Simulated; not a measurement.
# SnLuRh2, PBE: a self-consistent calculation at fixed positions

Program: an electronic-structure code (development build), plane waves with its own PAW datasets. The cell is a known structure type with other elements put in, then strained and with its atoms displaced. It was generated, and needn't be a real material.

## Input

Lengths are in Å, energies in eV and positions fractional. Keys for the starting density, mixing and convergence are left out.

```yaml
crystal:
  lattice:
    - [-0.035298, 3.349931, 3.374946]
    - [3.319912, -0.025736, 3.365384]
    - [3.341305, 3.361762, -0.047129]
  atoms:
    - { symbol: Sn, position: [0.483663, 0.477822, 0.511062] }
    - { symbol: Lu, position: [0.981313, 0.001814, 0.997532] }
    - { symbol: Rh, position: [0.245733, 0.263943, 0.228464] }
    - { symbol: Rh, position: [0.746467, 0.727298, 0.76509] }
kpoints:
  mp_grid: { grid: [5, 5, 5], shift: [0.5, 0.5, 0.0] }
magnetization:
  spin_polarized: false
scf:
  occupations: { method: fermi_dirac }
  lower_state_search: "off"
hamiltonian:
  pseudopotentials: { kind: paw }
  xc: pbe
basis:
  ecutwfc: 420
```

## Result

- Free energy: -33565.4243 eV per cell, -8391.3561 eV per atom (its zero depends on the PAW datasets)
- Energy extrapolated to zero smearing: -33565.3726 eV per cell
- Valence electrons: 73
- k-points at the start of the run: 63
- Spin: not polarised

Electrons near each atom are the smooth valence density's integral over a sphere (radii in Å: Sn 1.40, Lu 1.40, Rh 1.40). The spheres may overlap, only waves up to 11 Å⁻¹ are summed, and the values aren't ionic charges.

| Atom | Electrons |
|---|---|
| Sn 1 | 12.26 |
| Lu 2 | 22.99 |
| Rh 3 | 16.18 |
| Rh 4 | 16.18 |

Long-wave Fourier components of the smooth valence density, as its integral over the cell times exp(-iG·r), in electrons:

| h k l | d, Å | Re | Im |
|---|---|---|---|
| 0 0 1 | 3.922 | 12.7 | 1.05 |
| 1 0 0 | 3.904 | 9.69 | 1.29 |
| 0 1 0 | 3.889 | 6.84 | -1.67 |
| 1 1 1 | 3.850 | 9.63 | 0.68 |
| 1 1 0 | 3.393 | 3.56 | 2.90 |
| 1 0 1 | 3.369 | 3.76 | 1.69 |
| 0 1 1 | 3.348 | 3.75 | -0.43 |
| 0 1 -1 | 2.404 | 37.8 | 1.07 |
| 1 0 -1 | 2.404 | 38.2 | 2.68 |
| 1 -1 0 | 2.380 | 37.8 | 1.59 |
| 2 1 1 | 2.377 | 37.2 | 6.84 |
| 1 1 2 | 2.369 | 37.5 | 4.20 |
| 1 2 1 | 2.363 | 37.1 | 5.21 |
| 1 1 -1 | 2.057 | 4.56 | -0.59 |

This state isn't known to be the ground state.
